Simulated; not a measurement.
# Be7Ga4Br3, r2SCAN: a self-consistent calculation at fixed positions

Program: an electronic-structure code (development build), plane waves with its own PAW datasets. The cell is a known structure type with other elements put in, then strained and with its atoms displaced. It was generated, and needn't be a real material.

## Input

Lengths are in Å, energies in eV and positions fractional. Keys for the starting density, mixing and convergence are left out.

```yaml
crystal:
  lattice:
    - [5.868231, 3.304144, 1.458699]
    - [-6.053425, 3.223874, 2.22166]
    - [-0.162113, -6.571436, 1.922765]
  atoms:
    - { symbol: Be, position: [0.528318, 0.549126, 0.542194] }
    - { symbol: Ga, position: [0.528023, 0.687543, 0.917798] }
    - { symbol: Ga, position: [0.87114, 0.481481, 0.649675] }
    - { symbol: Ga, position: [0.693349, 0.938062, 0.483324] }
    - { symbol: Ga, position: [0.060316, 0.096382, 0.073644] }
    - { symbol: Be, position: [0.864398, 0.582275, 0.997315] }
    - { symbol: Be, position: [0.963668, 0.810276, 0.562226] }
    - { symbol: Be, position: [0.563851, 0.98392, 0.802073] }
    - { symbol: Br, position: [0.568569, 0.398602, 0.09837] }
    - { symbol: Br, position: [0.096572, 0.564361, 0.367387] }
    - { symbol: Br, position: [0.292575, 0.056902, 0.47754] }
    - { symbol: Be, position: [0.1971, 0.414974, 0.011868] }
    - { symbol: Be, position: [0.977302, 0.130775, 0.353933] }
    - { symbol: Be, position: [0.322035, 0.930882, 0.103357] }
kpoints:
  mp_grid: { grid: [4, 4, 4], shift: [0.5, 0.0, 0.5] }
magnetization:
  spin_polarized: false
scf:
  occupations: { method: methfessel_paxton, width: 0.1118 }
  lower_state_search: "off"
hamiltonian:
  pseudopotentials: { kind: paw }
  xc: r2scan
basis:
  ecutwfc: 500
```

## Result

- Free energy: -24181.8269 eV per cell, -1727.2733 eV per atom (its zero depends on the PAW datasets)
- Energy extrapolated to zero smearing: -24181.8262 eV per cell
- Valence electrons: 87
- k-points at the start of the run: 32
- Spin: not polarised

Electrons near each atom are the smooth valence density's integral over a sphere (radii in Å: Be 1.31, Ga 1.40, Br 1.40). The spheres may overlap, only waves up to 11 Å⁻¹ are summed, and the values aren't ionic charges.

| Atom | Electrons |
|---|---|
| Be 1 | 1.56 |
| Ga 2 | 12.01 |
| Ga 3 | 12.00 |
| Ga 4 | 12.01 |
| Ga 5 | 12.17 |
| Be 6 | 1.68 |
| Be 7 | 1.60 |
| Be 8 | 1.48 |
| Br 9 | 6.27 |
| Br 10 | 6.27 |
| Br 11 | 6.28 |
| Be 12 | 1.49 |
| Be 13 | 1.72 |
| Be 14 | 1.45 |

Long-wave Fourier components of the smooth valence density, as its integral over the cell times exp(-iG·r), in electrons:

| h k l | d, Å | Re | Im |
|---|---|---|---|
| 1 -1 0 | 5.926 | 7.56 | 7.45 |
| 1 0 -1 | 5.767 | 4.86 | -4.91 |
| 0 1 -1 | 5.707 | 3.38 | 8.81 |
| 0 1 0 | 5.095 | 0.53 | 5.47 |
| 0 0 1 | 4.877 | -1.45 | 1.31 |
| 1 0 0 | 4.667 | 2.19 | 10.6 |
| 1 -1 -1 | 4.000 | 18.4 | 10.4 |
| 1 1 -1 | 3.659 | 11.5 | -10.6 |
| 1 -1 1 | 3.568 | 20.3 | -3.05 |
| 2 -1 -1 | 3.402 | 2.26 | 6.16 |
| 1 -2 0 | 3.369 | 26.5 | 14.7 |
| 1 -2 1 | 3.365 | 4.32 | -3.81 |
| 1 1 -2 | 3.278 | 7.16 | 1.08 |
| 0 2 -1 | 3.220 | -14.8 | -14.4 |

This state isn't known to be the ground state.
